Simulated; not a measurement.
# As4Sr4Li3Ca, PBE: a self-consistent calculation at fixed positions

Program: an electronic-structure code (development build), plane waves with its own PAW datasets. The cell is a crystal's, with a point defect. It was generated, and needn't be a real material.

## Input

Lengths are in Å, energies in eV and positions fractional. Keys for the starting density, mixing and convergence are left out.

```yaml
crystal:
  lattice:
    - [8.123798, -0.012153, -0.030038]
    - [-0.007178, 4.710052, 0.052724]
    - [-0.031588, 0.093875, 8.215385]
  atoms:
    - { symbol: As, position: [0.287025, 0.256924, 0.403396] }
    - { symbol: As, position: [0.24953, 0.730527, 0.891294] }
    - { symbol: As, position: [0.787718, 0.229316, 0.087794] }
    - { symbol: As, position: [0.732875, 0.757907, 0.593944] }
    - { symbol: Sr, position: [0.040506, 0.23493, 0.704266] }
    - { symbol: Sr, position: [0.487207, 0.70456, 0.193509] }
    - { symbol: Sr, position: [0.508845, 0.281342, 0.77779] }
    - { symbol: Sr, position: [0.986728, 0.782636, 0.288046] }
    - { symbol: Li, position: [0.160651, 0.243339, 0.065305] }
    - { symbol: Li, position: [0.333917, 0.772675, 0.584135] }
    - { symbol: Ca, position: [0.650607, 0.252467, 0.414226] }
    - { symbol: Li, position: [0.832059, 0.737665, 0.91608] }
kpoints:
  mp_grid: { grid: [3, 4, 3], shift: [0.0, 0.0, 0.5] }
magnetization:
  spin_polarized: false
scf:
  occupations: { method: fermi_dirac }
  lower_state_search: "off"
hamiltonian:
  pseudopotentials: { kind: paw }
  xc: pbe
basis:
  ecutwfc: 420
```

## Result

- Free energy: -36043.1623 eV per cell, -3003.5969 eV per atom (its zero depends on the PAW datasets)
- Energy extrapolated to zero smearing: -36043.0826 eV per cell
- Valence electrons: 119
- k-points at the start of the run: 19
- Spin: not polarised

Electrons near each atom are the smooth valence density's integral over a sphere (radii in Å: As 1.40, Sr 1.40, Li 1.40, Ca 1.40). The spheres may overlap, only waves up to 11 Å⁻¹ are summed, and the values aren't ionic charges.

| Atom | Electrons |
|---|---|
| As 1 | 14.04 |
| As 2 | 14.03 |
| As 3 | 14.03 |
| As 4 | 14.07 |
| Sr 5 | 8.02 |
| Sr 6 | 8.05 |
| Sr 7 | 8.04 |
| Sr 8 | 8.03 |
| Li 9 | 2.56 |
| Li 10 | 2.69 |
| Ca 11 | 8.62 |
| Li 12 | 2.59 |

Long-wave Fourier components of the smooth valence density, as its integral over the cell times exp(-iG·r), in electrons:

| h k l | d, Å | Re | Im |
|---|---|---|---|
| 0 0 1 | 8.214 | -5.58 | -1.33 |
| 1 0 0 | 8.124 | -5.55 | 3.24 |
| 1 0 -1 | 5.798 | 1.48 | -3.87 |
| 1 0 1 | 5.754 | 10.5 | -2.75 |
| 0 1 0 | 4.709 | -0.93 | -5.48 |
| 0 1 1 | 4.126 | -11.9 | 3.12 |
| 0 0 2 | 4.107 | 2.23 | 3.33 |
| 1 -1 0 | 4.079 | 2.61 | 1.73 |
| 1 1 0 | 4.069 | 7.53 | 5.38 |
| 2 0 0 | 4.062 | -26.8 | 1.79 |
| 0 1 -1 | 4.046 | 9.17 | 5.55 |
| 1 -1 -1 | 3.688 | -25.7 | 8.06 |
| 1 0 -2 | 3.676 | -33.0 | 9.98 |
| 1 1 1 | 3.669 | 31.7 | -8.09 |

This state isn't known to be the ground state.
